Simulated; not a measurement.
# Zr4Re8, r2SCAN: a self-consistent calculation at fixed positions

Program: an electronic-structure code (development build), plane waves with its own PAW datasets. The cell is strained, with displaced atoms. It was generated, and needn't be a real material.

## Input

Lengths are in Å, energies in eV and positions fractional. Keys for the starting density, mixing and convergence are left out.

```yaml
crystal:
  lattice:
    - [5.546635, -0.02958, -0.020268]
    - [-2.798935, 4.619451, 0.109541]
    - [-0.033104, 0.187483, 8.847508]
  atoms:
    - { symbol: Zr, position: [0.340116, 0.674876, 0.058192] }
    - { symbol: Zr, position: [0.662378, 0.322725, 0.557416] }
    - { symbol: Zr, position: [0.324975, 0.66966, 0.465861] }
    - { symbol: Zr, position: [0.644168, 0.264592, 0.929514] }
    - { symbol: Re, position: [0.805021, 0.631761, 0.228426] }
    - { symbol: Re, position: [0.17632, 0.845898, 0.762439] }
    - { symbol: Re, position: [0.278154, 0.107907, 0.26454] }
    - { symbol: Re, position: [0.17468, 0.310814, 0.765219] }
    - { symbol: Re, position: [0.879284, 0.200653, 0.260164] }
    - { symbol: Re, position: [0.695953, 0.851638, 0.738213] }
    - { symbol: Re, position: [0.985763, 0.998247, 0.976694] }
    - { symbol: Re, position: [0.044366, 0.025562, 0.512538] }
kpoints:
  mp_grid: { grid: [4, 4, 2], shift: [0.0, 0.0, 0.5] }
magnetization:
  spin_polarized: false
scf:
  occupations: { method: fermi_dirac }
  lower_state_search: "off"
hamiltonian:
  pseudopotentials: { kind: paw }
  xc: r2scan
basis:
  ecutwfc: 500
```

## Result

- Free energy: -103827.1693 eV per cell, -8652.2641 eV per atom (its zero depends on the PAW datasets)
- Energy extrapolated to zero smearing: -103826.9989 eV per cell
- Valence electrons: 168
- k-points at the start of the run: 16
- Spin: not polarised

Electrons near each atom are the smooth valence density's integral over a sphere (radii in Å: Zr 1.40, Re 1.40). The spheres may overlap, only waves up to 11 Å⁻¹ are summed, and the values aren't ionic charges.

| Atom | Electrons |
|---|---|
| Zr 1 | 9.90 |
| Zr 2 | 9.90 |
| Zr 3 | 9.91 |
| Zr 4 | 9.98 |
| Re 5 | 13.62 |
| Re 6 | 13.90 |
| Re 7 | 13.81 |
| Re 8 | 14.08 |
| Re 9 | 13.67 |
| Re 10 | 13.90 |
| Re 11 | 14.02 |
| Re 12 | 13.91 |

Long-wave Fourier components of the smooth valence density, as its integral over the cell times exp(-iG·r), in electrons:

| h k l | d, Å | Re | Im |
|---|---|---|---|
| 0 0 1 | 8.841 | 0.18 | 5.51 |
| 1 -1 0 | 4.773 | 17.2 | -0.84 |
| 1 0 0 | 4.728 | 21.1 | -5.30 |
| 0 1 0 | 4.601 | 23.9 | -4.48 |
| 0 0 2 | 4.421 | -18.9 | 3.03 |
| 1 -1 -1 | 4.250 | 7.90 | -1.46 |
| 1 0 1 | 4.197 | 7.60 | 1.00 |
| 0 1 1 | 4.155 | -5.88 | 9.78 |
| 1 -1 1 | 4.151 | -8.65 | 5.02 |
| 1 0 -1 | 4.142 | -6.44 | 5.73 |
| 0 1 -1 | 4.012 | 7.16 | -4.43 |
| 1 -1 -2 | 3.290 | -5.06 | 3.50 |
| 0 1 2 | 3.258 | 6.86 | 7.03 |
| 1 0 2 | 3.255 | -1.14 | 1.28 |

This state isn't known to be the ground state.
